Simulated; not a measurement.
# MnO2, r2SCAN: a self-consistent calculation at fixed positions

Program: an electronic-structure code (development build), plane waves with its own PAW datasets. The cell is disordered. It was generated, and needn't be a real material.

## Input

Lengths are in Å, energies in eV and positions fractional. Keys for the starting density, mixing and convergence are left out.

```yaml
crystal:
  lattice:
    - [2.894067, -0.131545, 0.017425]
    - [-0.016474, 3.029626, 0.046186]
    - [-0.413624, 0.174531, 3.861418]
  atoms:
    - { symbol: Mn, position: [0.711878, 0.368992, 0.128479] }
    - { symbol: O, position: [0.817782, 0.910948, 0.687173] }
    - { symbol: O, position: [0.274511, 0.826471, 0.416562] }
kpoints:
  mp_grid: { grid: [6, 6, 5], shift: [0.0, 0.5, 0.5] }
magnetization:
  spin_polarized: false
scf:
  occupations: { method: fermi_dirac }
  lower_state_search: "off"
hamiltonian:
  pseudopotentials: { kind: paw }
  xc: r2scan
basis:
  ecutwfc: 500
```

## Result

- Free energy: -5032.5526 eV per cell, -1677.5175 eV per atom (its zero depends on the PAW datasets)
- Energy extrapolated to zero smearing: -5032.4595 eV per cell
- Valence electrons: 27
- k-points at the start of the run: 90
- Spin: not polarised

Electrons near each atom are the smooth valence density's integral over a sphere (radii in Å: Mn 1.40, O 0.95). The spheres may overlap, only waves up to 11 Å⁻¹ are summed, and the values aren't ionic charges.

| Atom | Electrons |
|---|---|
| Mn 1 | 13.89 |
| O 2 | 5.40 |
| O 3 | 5.42 |

Long-wave Fourier components of the smooth valence density, as its integral over the cell times exp(-iG·r), in electrons:

| h k l | d, Å | Re | Im |
|---|---|---|---|
| 0 0 1 | 3.861 | 1.95 | -6.33 |
| 0 1 0 | 3.021 | -1.38 | -1.45 |
| 1 0 0 | 2.879 | -1.24 | 9.39 |
| 0 1 1 | 2.447 | -11.7 | -1.66 |
| 1 0 -1 | 2.427 | -2.85 | 4.65 |
| 0 1 -1 | 2.317 | -1.84 | -13.8 |
| 1 0 1 | 2.205 | -0.15 | 10.2 |
| 1 -1 0 | 2.133 | -4.77 | -5.91 |
| 1 1 0 | 2.039 | 8.71 | -2.53 |
| 1 -1 -1 | 1.963 | 4.97 | -10.5 |
| 0 0 2 | 1.931 | -0.95 | -6.87 |
| 1 1 -1 | 1.828 | 8.01 | 3.68 |
| 1 -1 1 | 1.783 | -6.98 | 2.01 |
| 1 1 1 | 1.779 | -2.88 | -7.36 |

This state isn't known to be the ground state.
